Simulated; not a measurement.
# C5SOH8, r2SCAN: a self-consistent calculation at fixed positions

Program: an electronic-structure code (development build), plane waves with its own PAW datasets. The system is an isolated atom, molecule or cluster in a periodic box.

## Input

Lengths are in Å, energies in eV and positions fractional. Keys for the starting density, mixing and convergence are left out.

```yaml
crystal:
  lattice:
    - [16.600401, 0.0, 0.0]
    - [0.0, 13.867944, 0.0]
    - [0.0, 0.0, 14.463859]
  atoms:
    - { symbol: C, position: [0.576924966, 0.525925091, 0.540518129] }
    - { symbol: C, position: [0.618622573, 0.513907495, 0.465371538] }
    - { symbol: S, position: [0.575493258, 0.464765932, 0.36942493] }
    - { symbol: C, position: [0.489181891, 0.498163358, 0.522326884] }
    - { symbol: O, position: [0.43689288, 0.574065017, 0.556924453] }
    - { symbol: C, position: [0.364543897, 0.553391594, 0.563673204] }
    - { symbol: C, position: [0.477919772, 0.465663297, 0.440617904] }
    - { symbol: H, position: [0.612310994, 0.550677717, 0.60615362] }
    - { symbol: H, position: [0.678121618, 0.534850898, 0.465038558] }
    - { symbol: H, position: [0.476174735, 0.446512466, 0.579700236] }
    - { symbol: H, position: [0.358054789, 0.505150701, 0.63057507] }
    - { symbol: H, position: [0.3353481, 0.517939162, 0.495397849] }
    - { symbol: H, position: [0.321878382, 0.614700616, 0.577575539] }
    - { symbol: H, position: [0.438409063, 0.502296563, 0.397083978] }
    - { symbol: H, position: [0.452832732, 0.385299384, 0.436696331] }
kpoints:
  mp_grid: { grid: [1, 1, 1], shift: [0.0, 0.0, 0.0] }
magnetization:
  spin_polarized: false
scf:
  occupations: { method: gaussian, width: 0.0179 }
  lower_state_search: "off"
hamiltonian:
  pseudopotentials: { kind: paw }
  xc: r2scan
basis:
  ecutwfc: 500
```

## Result

- Free energy: -2856.1962 eV per cell, -190.4131 eV per atom (its zero depends on the PAW datasets)
- Energy extrapolated to zero smearing: -2856.1962 eV per cell
- Valence electrons: 40
- k-points at the start of the run: 1
- Spin: not polarised

Electrons near each atom are the smooth valence density's integral over a sphere (radii in Å: C 1.06, S 1.32, O 0.95, H 0.66). The spheres may overlap, only waves up to 11 Å⁻¹ are summed, and the values aren't ionic charges.

| Atom | Electrons |
|---|---|
| C 1 | 4.63 |
| C 2 | 4.77 |
| S 3 | 5.71 |
| C 4 | 5.14 |
| O 5 | 6.21 |
| C 6 | 5.15 |
| C 7 | 4.85 |
| H 8 | 0.77 |
| H 9 | 0.95 |
| H 10 | 0.87 |
| H 11 | 0.80 |
| H 12 | 0.78 |
| H 13 | 0.85 |
| H 14 | 0.94 |
| H 15 | 0.77 |

Long-wave Fourier components of the smooth valence density, as its integral over the cell times exp(-iG·r), in electrons:

| h k l | d, Å | Re | Im |
|---|---|---|---|
| 1 0 0 | 16.600 | -33.0 | -0.66 |
| 0 0 1 | 14.464 | -34.9 | -0.33 |
| 0 1 0 | 13.868 | -37.2 | 3.17 |
| 1 0 1 | 10.905 | 33.1 | 1.79 |
| 1 0 -1 | 10.905 | 24.5 | 0.13 |
| 1 1 0 | 10.643 | 32.7 | -1.78 |
| 1 -1 0 | 10.643 | 28.7 | 2.13 |
| 0 1 1 | 10.010 | 29.2 | -2.73 |
| 0 1 -1 | 10.010 | 35.7 | -3.70 |
| 1 1 1 | 8.572 | -29.8 | 1.27 |
| 1 1 -1 | 8.572 | -27.2 | 1.93 |
| 1 -1 1 | 8.572 | -31.7 | -4.02 |
| 1 -1 -1 | 8.572 | -18.6 | -1.11 |
| 2 0 0 | 8.300 | 17.1 | 0.34 |

This state isn't known to be the ground state.
